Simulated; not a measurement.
# ReN2F6Rh, a composed functional: a self-consistent calculation at fixed positions

Program: an electronic-structure code (development build), plane waves with its own PAW datasets. The cell is a crystal's, with a point defect. It was generated, and needn't be a real material.

## Input

Lengths are in Å, energies in eV and positions fractional. Keys for the starting density, mixing and convergence are left out.

```yaml
crystal:
  lattice:
    - [3.145488, 5.424407, -0.089852]
    - [-3.191374, 5.450899, -0.013374]
    - [-0.059504, -0.04637, 4.862833]
  atoms:
    - { symbol: Re, position: [0.030455, 0.955594, 0.980438] }
    - { symbol: "N", position: [0.610581, 0.698218, 0.653922] }
    - { symbol: "N", position: [0.352244, 0.340063, 0.339926] }
    - { symbol: F, position: [0.298563, 0.871296, 0.185301] }
    - { symbol: F, position: [0.85779, 0.301171, 0.252487] }
    - { symbol: F, position: [0.843035, 0.837982, 0.26093] }
    - { symbol: F, position: [0.155434, 0.147544, 0.748275] }
    - { symbol: F, position: [0.116128, 0.716597, 0.7716] }
    - { symbol: F, position: [0.679952, 0.106387, 0.751687] }
    - { symbol: Rh, position: [0.510254, 0.021047, 0.551467] }
kpoints:
  mp_grid: { grid: [4, 4, 4], shift: [0.0, 0.0, 0.5] }
magnetization:
  spin_polarized: false
scf:
  occupations: { method: gaussian, width: 0.0493 }
  lower_state_search: "off"
hamiltonian:
  pseudopotentials: { kind: paw }
  xc:
    exchange: { pbe: { weight: 1.0, kappa: 0.646, mu: 0.1031 } }
    correlation: pbesol
basis:
  ecutwfc: 420
```

## Result

- Free energy: -22549.9916 eV per cell, -2254.9992 eV per atom (its zero depends on the PAW datasets)
- Energy extrapolated to zero smearing: -22549.9829 eV per cell
- Valence electrons: 84
- k-points at the start of the run: 32
- Spin: not polarised

Electrons near each atom are the smooth valence density's integral over a sphere (radii in Å: Re 1.40, N 1.02, F 0.96, Rh 1.40). The spheres may overlap, only waves up to 11 Å⁻¹ are summed, and the values aren't ionic charges.

| Atom | Electrons |
|---|---|
| Re 1 | 14.42 |
| N 2 | 4.40 |
| N 3 | 4.27 |
| F 4 | 6.74 |
| F 5 | 6.53 |
| F 6 | 6.58 |
| F 7 | 6.60 |
| F 8 | 6.81 |
| F 9 | 6.86 |
| Rh 10 | 16.97 |

Long-wave Fourier components of the smooth valence density, as its integral over the cell times exp(-iG·r), in electrons:

| h k l | d, Å | Re | Im |
|---|---|---|---|
| 0 1 0 | 5.495 | 35.1 | 2.84 |
| 1 0 0 | 5.453 | 2.76 | -1.38 |
| 1 1 0 | 5.437 | 1.04 | 4.25 |
| 0 0 1 | 4.861 | -3.76 | 5.86 |
| 1 0 -1 | 3.685 | 19.7 | -1.87 |
| 0 1 1 | 3.662 | 1.32 | 13.6 |
| 1 1 -1 | 3.659 | 28.0 | 0.84 |
| 0 1 -1 | 3.620 | 0.12 | -1.68 |
| 1 1 1 | 3.590 | 18.9 | -6.39 |
| 1 0 1 | 3.575 | 25.9 | -8.70 |
| 1 -1 0 | 3.168 | -5.68 | -4.73 |
| 1 2 0 | 3.158 | -7.65 | 6.99 |
| 2 1 0 | 3.134 | 14.1 | -4.66 |
| 0 2 0 | 2.747 | 0.31 | 3.09 |

This state isn't known to be the ground state.
